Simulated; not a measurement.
# Ge4Ru4Tb2, r2SCAN: a self-consistent calculation at fixed positions

Program: an electronic-structure code (development build), plane waves with its own PAW datasets. The cell matches entry 1539357 of the Crystallography Open Database, at 0.997 times its volume per atom.

## Input

Lengths are in Å, energies in eV and positions fractional. Keys for the starting density, mixing and convergence are left out.

```yaml
crystal:
  lattice:
    - [0.0, 0.0, 9.83604207]
    - [4.21730168, 0.0, 0.0]
    - [0.0, 4.21730168, 0.0]
  atoms:
    - { symbol: Ge, position: [0.38, 0.0, 0.0] }
    - { symbol: Ge, position: [0.88, 0.5, 0.5] }
    - { symbol: Ge, position: [0.12, 0.5, 0.5] }
    - { symbol: Ge, position: [0.62, 0.0, 0.0] }
    - { symbol: Ru, position: [0.25, 0.0, 0.5], spin: 2.0 }
    - { symbol: Ru, position: [0.75, 0.5, 0.0], spin: 2.0 }
    - { symbol: Ru, position: [0.25, 0.5, 0.0], spin: 2.0 }
    - { symbol: Ru, position: [0.75, 0.0, 0.5], spin: 2.0 }
    - { symbol: Tb, position: [0.0, 0.0, 0.0], spin: 6.0 }
    - { symbol: Tb, position: [0.5, 0.5, 0.5], spin: 6.0 }
kpoints:
  mp_grid: { grid: [2, 4, 4], shift: [0.5, 0.5, 0.5] }
magnetization:
  spin_polarized: true
scf:
  occupations: { method: gaussian, width: 0.0147 }
hamiltonian:
  pseudopotentials: { kind: paw }
  xc: r2scan
basis:
  ecutwfc: 500
```

## Result

- Free energy: -60694.8651 eV per cell, -6069.4865 eV per atom (its zero depends on the PAW datasets)
- Energy extrapolated to zero smearing: -60694.8651 eV per cell
- Valence electrons: 158
- k-points at the start of the run: 16 (the crystal's symmetry wasn't imposed)
- Spin: collinear
- Total spin moment of the cell: about 13.0 μB

Electrons near each atom are the smooth valence density's integral over a sphere (radii in Å: Ge 1.40, Ru 1.40, Tb 1.40). The spheres may overlap, only waves up to 11 Å⁻¹ are summed, and the values aren't ionic charges. The spin moments are the program's own, from other spheres that don't overlap.

| Atom | Electrons | Spin moment, μB |
|---|---|---|
| Ge 1 | 13.53 | -0.01 |
| Ge 2 | 13.53 | -0.01 |
| Ge 3 | 13.53 | -0.01 |
| Ge 4 | 13.53 | -0.01 |
| Ru 5 | 15.38 | 0.16 |
| Ru 6 | 15.38 | 0.16 |
| Ru 7 | 15.38 | 0.16 |
| Ru 8 | 15.38 | 0.16 |
| Tb 9 | 16.64 | 6.04 |
| Tb 10 | 16.64 | 6.04 |

Long-wave Fourier components of the smooth valence density, as its integral over the cell times exp(-iG·r), in electrons:

| h k l | d, Å | Re | Im |
|---|---|---|---|
| 2 0 0 | 4.918 | -19.3 | 0.00 |
| 1 0 1 | 3.876 | -4.86 | 0.00 |
| 1 0 -1 | 3.876 | -4.86 | 0.00 |
| 1 1 0 | 3.876 | -4.88 | 0.00 |
| 1 -1 0 | 3.876 | -4.88 | 0.00 |
| 0 1 1 | 2.982 | 22.9 | 0.00 |
| 0 1 -1 | 2.982 | 22.9 | 0.00 |
| 3 0 1 | 2.588 | 42.7 | 0.00 |
| 3 0 -1 | 2.588 | 42.7 | 0.00 |
| 3 1 0 | 2.588 | 42.7 | 0.00 |
| 3 -1 0 | 2.588 | 42.7 | 0.00 |
| 2 1 1 | 2.550 | 54.8 | 0.00 |
| 2 1 -1 | 2.550 | 54.8 | 0.00 |
| 2 -1 1 | 2.550 | 54.8 | 0.00 |

This state isn't known to be the ground state. An open f shell has many self-consistent states, and a run often ends in a higher one.
